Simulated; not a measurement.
# O6Ba2YRu, a composed functional: a self-consistent calculation at fixed positions

Program: an electronic-structure code (development build), plane waves with its own PAW datasets. The cell is strained, with displaced atoms. It was generated, and needn't be a real material.

## Input

Lengths are in Å, energies in eV and positions fractional. Keys for the starting density, mixing and convergence are left out.

```yaml
crystal:
  lattice:
    - [-0.034821, 3.975326, 3.97044]
    - [4.103576, -0.097039, 4.032658]
    - [4.050071, 3.984039, -0.043534]
  atoms:
    - { symbol: O, position: [0.735811, 0.267198, 0.259595] }
    - { symbol: O, position: [0.269014, 0.739028, 0.256117] }
    - { symbol: O, position: [0.268583, 0.737648, 0.729869] }
    - { symbol: O, position: [0.736872, 0.257391, 0.742952] }
    - { symbol: O, position: [0.259761, 0.271399, 0.737551] }
    - { symbol: O, position: [0.737841, 0.73758, 0.267366] }
    - { symbol: Ba, position: [0.245941, 0.248077, 0.256215] }
    - { symbol: Ba, position: [0.751841, 0.750264, 0.75736] }
    - { symbol: "Y", position: [0.990459, 0.996265, 0.001327] }
    - { symbol: Ru, position: [0.503487, 0.50029, 0.498116] }
kpoints:
  mp_grid: { grid: [4, 4, 4], shift: [0.0, 0.0, 0.0] }
magnetization:
  spin_polarized: false
scf:
  occupations: { method: tetrahedron }
  lower_state_search: "off"
hamiltonian:
  pseudopotentials: { kind: paw }
  xc: { exchange: slater, correlation: none }
basis:
  ecutwfc: 420
```

## Result

- Free energy: -23807.2442 eV per cell, -2380.7244 eV per atom (its zero depends on the PAW datasets)
- Valence electrons: 83
- k-points at the start of the run: 36
- Spin: not polarised

Electrons near each atom are the smooth valence density's integral over a sphere (radii in Å: O 0.95, Ba 1.40, Y 1.40, Ru 1.40). The spheres may overlap, only waves up to 11 Å⁻¹ are summed, and the values aren't ionic charges.

| Atom | Electrons |
|---|---|
| O 1 | 5.68 |
| O 2 | 5.68 |
| O 3 | 5.68 |
| O 4 | 5.71 |
| O 5 | 5.68 |
| O 6 | 5.73 |
| Ba 7 | 7.40 |
| Ba 8 | 7.40 |
| Y 9 | 9.63 |
| Ru 10 | 16.32 |

Long-wave Fourier components of the smooth valence density, as its integral over the cell times exp(-iG·r), in electrons:

| h k l | d, Å | Re | Im |
|---|---|---|---|
| 0 1 0 | 4.756 | -7.41 | 0.24 |
| 0 0 1 | 4.674 | -7.11 | -0.23 |
| 1 0 0 | 4.659 | -7.41 | 0.76 |
| 1 1 1 | 4.606 | -7.72 | 0.75 |
| 0 1 1 | 4.093 | 18.6 | 0.14 |
| 1 0 1 | 4.027 | 18.4 | 0.90 |
| 1 1 0 | 4.022 | 18.5 | 0.02 |
| 1 -1 0 | 2.902 | 12.1 | 0.57 |
| 0 1 -1 | 2.884 | 11.9 | -0.04 |
| 1 2 1 | 2.875 | 11.9 | 0.93 |
| 1 0 -1 | 2.863 | 11.8 | 0.37 |
| 1 1 2 | 2.840 | 11.5 | -0.86 |
| 2 1 1 | 2.809 | 11.3 | 0.58 |
| 0 2 1 | 2.485 | -3.01 | 0.16 |

This state isn't known to be the ground state.
